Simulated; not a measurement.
# Ba2YbLuO6, PBE +U: a self-consistent calculation at fixed positions

Program: an electronic-structure code (development build), plane waves with its own PAW datasets. The cell is a known structure type with other elements put in, then strained and with its atoms displaced. It was generated, and needn't be a real material.

## Input

Lengths are in Å, energies in eV and positions fractional. Keys for the starting density, mixing and convergence are left out.

```yaml
crystal:
  lattice:
    - [0.074365, 4.349044, 4.308661]
    - [4.420298, 0.054654, 4.328372]
    - [4.396531, 4.344988, 0.078421]
  atoms:
    - { symbol: Ba, position: [0.227014, 0.256857, 0.253351] }
    - { symbol: Ba, position: [0.742382, 0.772028, 0.76204] }
    - { symbol: Yb, position: [0.50569, 0.478762, 0.508504], spin: 1.0 }
    - { symbol: Lu, position: [0.990469, 0.994856, 0.018713] }
    - { symbol: O, position: [0.762269, 0.226186, 0.247204] }
    - { symbol: O, position: [0.237737, 0.749396, 0.266559] }
    - { symbol: O, position: [0.245172, 0.764938, 0.752528] }
    - { symbol: O, position: [0.756013, 0.215636, 0.767343] }
    - { symbol: O, position: [0.2348, 0.227854, 0.784339] }
    - { symbol: O, position: [0.780607, 0.755438, 0.221747] }
kpoints:
  mp_grid: { grid: [4, 4, 4], shift: [0.5, 0.0, 0.0] }
magnetization:
  spin_polarized: true
scf:
  occupations: { method: fermi_dirac }
hamiltonian:
  pseudopotentials: { kind: paw }
  xc: pbe
  hubbard:
    projectors: all-electron-ortho-atomic
    sites: [{ species: Yb, l: f, u_eff: 3.09 }]
    double_counting: amf
basis:
  ecutwfc: 420
```

## Result

- Free energy: -43842.3927 eV per cell, -4384.2393 eV per atom (its zero depends on the PAW datasets)
- Energy extrapolated to zero smearing: -43842.2505 eV per cell
- Valence electrons: 105
- k-points at the start of the run: 32
- Spin: collinear
- Total spin moment of the cell: about -0.1 μB

Electrons near each atom are the smooth valence density's integral over a sphere (radii in Å: Ba 1.40, Yb 1.40, Lu 1.40, O 0.95). The spheres may overlap, only waves up to 11 Å⁻¹ are summed, and the values aren't ionic charges. The spin moments are the program's own, from other spheres that don't overlap.

| Atom | Electrons | Spin moment, μB |
|---|---|---|
| Ba 1 | 7.33 | 0.00 |
| Ba 2 | 7.34 | 0.00 |
| Yb 3 | 22.10 | 0.92 |
| Lu 4 | 23.82 | -0.11 |
| O 5 | 5.67 | -0.10 |
| O 6 | 5.62 | -0.15 |
| O 7 | 5.57 | -0.23 |
| O 8 | 5.64 | -0.13 |
| O 9 | 5.64 | -0.14 |
| O 10 | 5.67 | -0.14 |

Eigenvalues of the Hubbard occupation matrices (spin up; spin down):

- Yb 3 4f: 0.98 0.98 0.99 1.00 1.00 1.00 1.00; 0.06 0.99 0.99 1.00 1.00 1.00 1.00

Long-wave Fourier components of the smooth valence density, as its integral over the cell times exp(-iG·r), in electrons:

| h k l | d, Å | Re | Im |
|---|---|---|---|
| 1 1 1 | 5.072 | 0.23 | -1.40 |
| 0 1 0 | 4.987 | 5.29 | -1.85 |
| 1 0 0 | 4.957 | 4.43 | 1.98 |
| 0 0 1 | 4.950 | 3.63 | -1.46 |
| 0 1 1 | 4.370 | 39.0 | 1.49 |
| 1 0 1 | 4.319 | 38.9 | -3.47 |
| 1 1 0 | 4.278 | 39.0 | 5.07 |
| 1 2 1 | 3.092 | 31.7 | 2.67 |
| 1 1 2 | 3.090 | 31.7 | -2.90 |
| 2 1 1 | 3.060 | 31.8 | 1.13 |
| 1 -1 0 | 3.055 | 31.6 | -0.61 |
| 1 0 -1 | 3.023 | 31.6 | 5.97 |
| 0 1 -1 | 3.019 | 31.5 | 2.99 |
| 1 2 2 | 2.656 | -1.77 | -3.88 |

This state isn't known to be the ground state.
